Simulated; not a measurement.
# Bi4Re8, a composed functional: a self-consistent calculation at fixed positions

Program: an electronic-structure code (development build), plane waves with its own PAW datasets. The cell is a known structure type with other elements put in, at an estimated volume. It was generated, and needn't be a real material.

## Input

Lengths are in Å, energies in eV and positions fractional. Keys for the starting density, mixing and convergence are left out.

```yaml
crystal:
  lattice:
    - [5.721088, 0.0, 0.0]
    - [-2.860544, 4.954608, 0.0]
    - [0.0, 0.0, 9.34448]
  atoms:
    - { symbol: Bi, position: [0.3333, 0.6667, 0.058] }
    - { symbol: Bi, position: [0.6666, 0.3333, 0.558] }
    - { symbol: Bi, position: [0.3333, 0.6667, 0.442] }
    - { symbol: Bi, position: [0.6667, 0.3334, 0.942] }
    - { symbol: Re, position: [0.833, 0.666, 0.25] }
    - { symbol: Re, position: [0.167, 0.833, 0.75] }
    - { symbol: Re, position: [0.334, 0.167, 0.25] }
    - { symbol: Re, position: [0.167, 0.334, 0.75] }
    - { symbol: Re, position: [0.833, 0.167, 0.25] }
    - { symbol: Re, position: [0.666, 0.833, 0.75] }
    - { symbol: Re, position: [0.0, 0.0, 0.0] }
    - { symbol: Re, position: [0.0, 0.0, 0.5] }
kpoints:
  mp_grid: { grid: [4, 4, 2], shift: [0.0, 0.0, 0.0] }
magnetization:
  spin_polarized: false
scf:
  occupations: { method: fermi_dirac }
  lower_state_search: "off"
hamiltonian:
  pseudopotentials: { kind: paw }
  xc: { exchange: b88, correlation: lda }
basis:
  ecutwfc: 420
```

## Result

- Free energy: -138090.2371 eV per cell, -11507.5198 eV per atom (its zero depends on the PAW datasets)
- Energy extrapolated to zero smearing: -138089.9924 eV per cell
- Valence electrons: 180
- k-points at the start of the run: 14
- Spin: not polarised

Electrons near each atom are the smooth valence density's integral over a sphere (radii in Å: Bi 1.40, Re 1.40). The spheres may overlap, only waves up to 11 Å⁻¹ are summed, and the values aren't ionic charges.

| Atom | Electrons |
|---|---|
| Bi 1 | 12.75 |
| Bi 2 | 12.75 |
| Bi 3 | 12.75 |
| Bi 4 | 12.75 |
| Re 5 | 13.43 |
| Re 6 | 13.43 |
| Re 7 | 13.43 |
| Re 8 | 13.43 |
| Re 9 | 13.43 |
| Re 10 | 13.43 |
| Re 11 | 13.43 |
| Re 12 | 13.43 |

Long-wave Fourier components of the smooth valence density, as its integral over the cell times exp(-iG·r), in electrons:

| h k l | d, Å | Re | Im |
|---|---|---|---|
| 0 1 0 | 4.955 | 12.4 | 0.00 |
| 1 0 0 | 4.955 | 12.4 | 0.00 |
| 1 -1 0 | 4.955 | 12.4 | -0.01 |
| 0 0 2 | 4.672 | -12.9 | 0.00 |
| 0 1 1 | 4.377 | -6.11 | 0.00 |
| 0 1 -1 | 4.377 | 6.10 | 0.01 |
| 1 0 1 | 4.377 | 6.11 | 0.00 |
| 1 0 -1 | 4.377 | -6.10 | 0.01 |
| 1 -1 1 | 4.377 | -6.11 | 0.00 |
| 1 -1 -1 | 4.377 | 6.11 | 0.00 |
| 0 1 2 | 3.399 | -3.83 | 0.00 |
| 0 1 -2 | 3.399 | -3.83 | 0.01 |
| 1 0 2 | 3.399 | -3.83 | 0.00 |
| 1 0 -2 | 3.399 | -3.83 | -0.01 |

This state isn't known to be the ground state.
